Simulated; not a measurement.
# Cu4Er4, PBE: a self-consistent calculation at fixed positions

Program: an electronic-structure code (development build), plane waves with its own PAW datasets. The cell is strained, with displaced atoms. It was generated, and needn't be a real material.

## Input

Lengths are in Å, energies in eV and positions fractional. Keys for the starting density, mixing and convergence are left out.

```yaml
crystal:
  lattice:
    - [3.449162, 0.012424, -3.460536]
    - [0.076867, 6.924717, 0.052019]
    - [3.434318, 0.064443, 3.445692]
  atoms:
    - { symbol: Cu, position: [0.985946, 0.014098, 0.011656] }
    - { symbol: Cu, position: [0.969574, 0.486459, 0.020176] }
    - { symbol: Cu, position: [0.485815, 0.012516, 0.497927] }
    - { symbol: Cu, position: [0.51115, 0.504105, 0.479401] }
    - { symbol: Er, position: [0.970908, 0.290728, 0.53954] }
    - { symbol: Er, position: [0.021657, 0.772613, 0.52173] }
    - { symbol: Er, position: [0.468919, 0.237026, 0.001531] }
    - { symbol: Er, position: [0.504417, 0.77235, 0.028002] }
kpoints:
  mp_grid: { grid: [4, 3, 4], shift: [0.0, 0.0, 0.0] }
magnetization:
  spin_polarized: true
scf:
  occupations: { method: cold, width: 0.2539 }
hamiltonian:
  pseudopotentials: { kind: paw }
  xc: pbe
basis:
  ecutwfc: 420
```

## Result

- Free energy: -74850.9468 eV per cell, -9356.3684 eV per atom (its zero depends on the PAW datasets)
- Energy extrapolated to zero smearing: -74850.8798 eV per cell
- Valence electrons: 164
- k-points at the start of the run: 26
- Spin: collinear
- Total spin moment of the cell: about 0.1 μB

Electrons near each atom are the smooth valence density's integral over a sphere (radii in Å: Cu 1.40, Er 1.40). The spheres may overlap, only waves up to 11 Å⁻¹ are summed, and the values aren't ionic charges. The spin moments are the program's own, from other spheres that don't overlap.

| Atom | Electrons | Spin moment, μB |
|---|---|---|
| Cu 1 | 18.50 | 0.00 |
| Cu 2 | 18.47 | 0.00 |
| Cu 3 | 18.48 | 0.00 |
| Cu 4 | 18.47 | 0.00 |
| Er 5 | 20.01 | 2.59 |
| Er 6 | 19.95 | 2.57 |
| Er 7 | 19.97 | -2.59 |
| Er 8 | 19.93 | -2.57 |

Long-wave Fourier components of the smooth valence density, as the integral over the cell of the density times exp(-iG·r), in electrons:

| h k l | d, Å | Re | Im |
|---|---|---|---|
| 0 1 0 | 6.923 | 2.15 | -3.76 |
| 1 0 0 | 4.886 | -0.39 | 2.23 |
| 0 0 1 | 4.864 | 0.42 | -2.22 |
| 0 1 1 | 4.030 | 9.78 | -1.46 |
| 1 1 0 | 4.002 | -3.50 | -7.20 |
| 1 -1 0 | 3.982 | -7.00 | -3.89 |
| 0 1 -1 | 3.931 | 1.19 | -4.61 |
| 0 2 0 | 3.461 | 1.76 | 10.6 |
| 1 0 -1 | 3.453 | -0.39 | -6.69 |
| 1 0 1 | 3.441 | 0.11 | 9.27 |
| 1 1 1 | 3.109 | -10.0 | -2.59 |
| 1 -1 -1 | 3.109 | 4.86 | 7.79 |
| 1 1 -1 | 3.071 | -7.14 | -2.10 |
| 1 -1 1 | 3.054 | 6.82 | 3.42 |

This state isn't known to be the ground state. An open f shell has many self-consistent states, and a run often ends in a higher one.
